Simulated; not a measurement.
# F3PrCr, r2SCAN with spin-orbit coupling: a self-consistent calculation at fixed positions

Program: an electronic-structure code (development build), plane waves with its own PAW datasets. The cell is a known structure type with other elements put in, then strained and with its atoms displaced. It was generated, and needn't be a real material.

## Input

Lengths are in Å, energies in eV and positions fractional. Keys for the starting density, mixing and convergence are left out.

```yaml
crystal:
  lattice:
    - [3.946701, -0.061372, 0.011563]
    - [-0.061372, 4.117651, 0.071496]
    - [0.011563, 0.071496, 4.033423]
  atoms:
    - { symbol: F, position: [0.492759, 0.501421, 0.01261] }
    - { symbol: F, position: [0.009481, 0.496139, 0.498456] }
    - { symbol: F, position: [0.504965, 0.007267, 0.501002] }
    - { symbol: Pr, position: [0.008996, 0.005178, 0.012372], spin: 2, spin_axis: [0.00287, 0.01772, 0.99984] }
    - { symbol: Cr, position: [0.501264, 0.489567, 0.495345], spin: -3, spin_axis: [0.00287, 0.01772, 0.99984] }
kpoints:
  mp_grid: { grid: [5, 5, 5], shift: [0.5, 0.5, 0.0] }
magnetization:
  noncollinear: true
  spin_orbit: true
scf:
  occupations: { method: methfessel_paxton, width: 0.1806 }
hamiltonian:
  pseudopotentials: { kind: paw_fr }
  xc: r2scan
basis:
  ecutwfc: 500
```

## Result

- Free energy: -12747.6085 eV per cell, -2549.5217 eV per atom (its zero depends on the PAW datasets)
- Energy extrapolated to zero smearing: -12747.6097 eV per cell
- Valence electrons: 48
- k-points at the start of the run: 125
- Spin: spinor wavefunctions
- Total spin moment of the cell: about (0.0, 0.0, -0.9) μB

Electrons near each atom are the smooth valence density's integral over a sphere (radii in Å: F 0.96, Pr 1.40, Cr 1.40). The spheres may overlap, only waves up to 11 Å⁻¹ are summed, and the values aren't ionic charges. The spin moments are the program's own, under a smooth weight round each atom that overlaps its neighbours', so an atom can show some of a neighbour's spin and they needn't add up to the total.

| Atom | Electrons | Spin moment (x, y, z), μB |
|---|---|---|
| F 1 | 6.79 | 0.00, -0.01, -0.34 |
| F 2 | 6.81 | 0.00, -0.01, -0.39 |
| F 3 | 6.78 | 0.00, -0.01, -0.31 |
| Pr 4 | 10.60 | 0.01, 0.05, 2.66 |
| Cr 5 | 13.96 | -0.01, -0.06, -3.59 |

Long-wave Fourier components of the smooth valence density, as its integral over the cell times exp(-iG·r), in electrons:

| h k l | d, Å | Re | Im |
|---|---|---|---|
| 0 1 0 | 4.114 | -9.07 | -1.37 |
| 0 0 1 | 4.032 | -9.18 | -1.45 |
| 1 0 0 | 3.945 | -9.24 | -0.81 |
| 0 1 1 | 2.932 | 9.61 | 1.19 |
| 1 -1 0 | 2.892 | 9.46 | -0.15 |
| 0 1 -1 | 2.830 | 9.27 | 0.49 |
| 1 0 1 | 2.829 | 9.17 | -0.29 |
| 1 0 -1 | 2.811 | 9.19 | -0.65 |
| 1 1 0 | 2.805 | 9.11 | 0.83 |
| 1 -1 -1 | 2.373 | 10.0 | 1.33 |
| 1 1 1 | 2.334 | 9.77 | -2.03 |
| 1 -1 1 | 2.328 | 9.76 | -0.46 |
| 1 1 -1 | 2.272 | 9.45 | -0.26 |
| 0 2 0 | 2.057 | 22.3 | 0.48 |

This state isn't known to be the ground state. An open f shell has many self-consistent states, and a run often ends in a higher one.
